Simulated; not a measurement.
# Nd2Cu2, PBE: a self-consistent calculation at fixed positions

Program: an electronic-structure code (development build), plane waves with its own PAW datasets. The cell is a known structure type with other elements put in, at an estimated volume. It was generated, and needn't be a real material.

## Input

Lengths are in Å, energies in eV and positions fractional. Keys for the starting density, mixing and convergence are left out.

```yaml
crystal:
  lattice:
    - [4.33838936, 0.0, 0.0]
    - [2.16919519, -5.50311593, 0.0]
    - [0.0, 0.0, -4.08452003]
  atoms:
    - { symbol: Nd, position: [0.35806, 0.28388, 0.75] }
    - { symbol: Nd, position: [0.64194, 0.71612, 0.25] }
    - { symbol: Cu, position: [0.07009, 0.85982, 0.75] }
    - { symbol: Cu, position: [0.92991, 0.14018, 0.25] }
kpoints:
  mp_grid: { grid: [5, 3, 5], shift: [0.0, 0.5, 0.5] }
magnetization:
  spin_polarized: true
scf:
  occupations: { method: fermi_dirac }
hamiltonian:
  pseudopotentials: { kind: paw }
  xc: pbe
basis:
  ecutwfc: 420
```

## Result

- Free energy: -27912.9028 eV per cell, -6978.2257 eV per atom (its zero depends on the PAW datasets)
- Energy extrapolated to zero smearing: -27912.7313 eV per cell
- Valence electrons: 66
- k-points at the start of the run: 38 (the crystal's symmetry wasn't imposed)
- Spin: collinear
- Total spin moment of the cell: about 7.8 μB

Electrons near each atom are the smooth valence density's integral over a sphere (radii in Å: Nd 1.40, Cu 1.40). The spheres may overlap, only waves up to 11 Å⁻¹ are summed, and the values aren't ionic charges. The spin moments are the program's own, from other spheres that don't overlap.

| Atom | Electrons | Spin moment, μB |
|---|---|---|
| Nd 1 | 11.58 | 3.48 |
| Nd 2 | 11.58 | 3.48 |
| Cu 3 | 18.53 | 0.01 |
| Cu 4 | 18.53 | 0.01 |

Long-wave Fourier components of the smooth valence density, as the integral over the cell of the density times exp(-iG·r), in electrons:

| h k l | d, Å | Re | Im |
|---|---|---|---|
| 0 1 0 | 5.503 | 17.6 | 0.00 |
| 1 1 0 | 4.036 | 18.3 | 0.00 |
| 1 0 0 | 4.036 | 18.3 | 0.00 |
| 0 1 1 | 3.280 | -9.10 | 0.00 |
| 0 1 -1 | 3.280 | 9.10 | 0.00 |
| 1 1 1 | 2.871 | -21.9 | 0.00 |
| 1 1 -1 | 2.871 | 21.9 | 0.00 |
| 1 0 1 | 2.871 | 21.9 | 0.00 |
| 1 0 -1 | 2.871 | -21.9 | 0.00 |
| 1 2 0 | 2.801 | 17.7 | 0.00 |
| 1 -1 0 | 2.801 | 17.7 | 0.00 |
| 0 2 0 | 2.752 | -16.2 | 0.00 |
| 1 2 1 | 2.310 | -28.3 | 0.00 |
| 1 2 -1 | 2.310 | 28.3 | 0.00 |

This state isn't known to be the ground state. An open f shell has many self-consistent states, and a run often ends in a higher one.
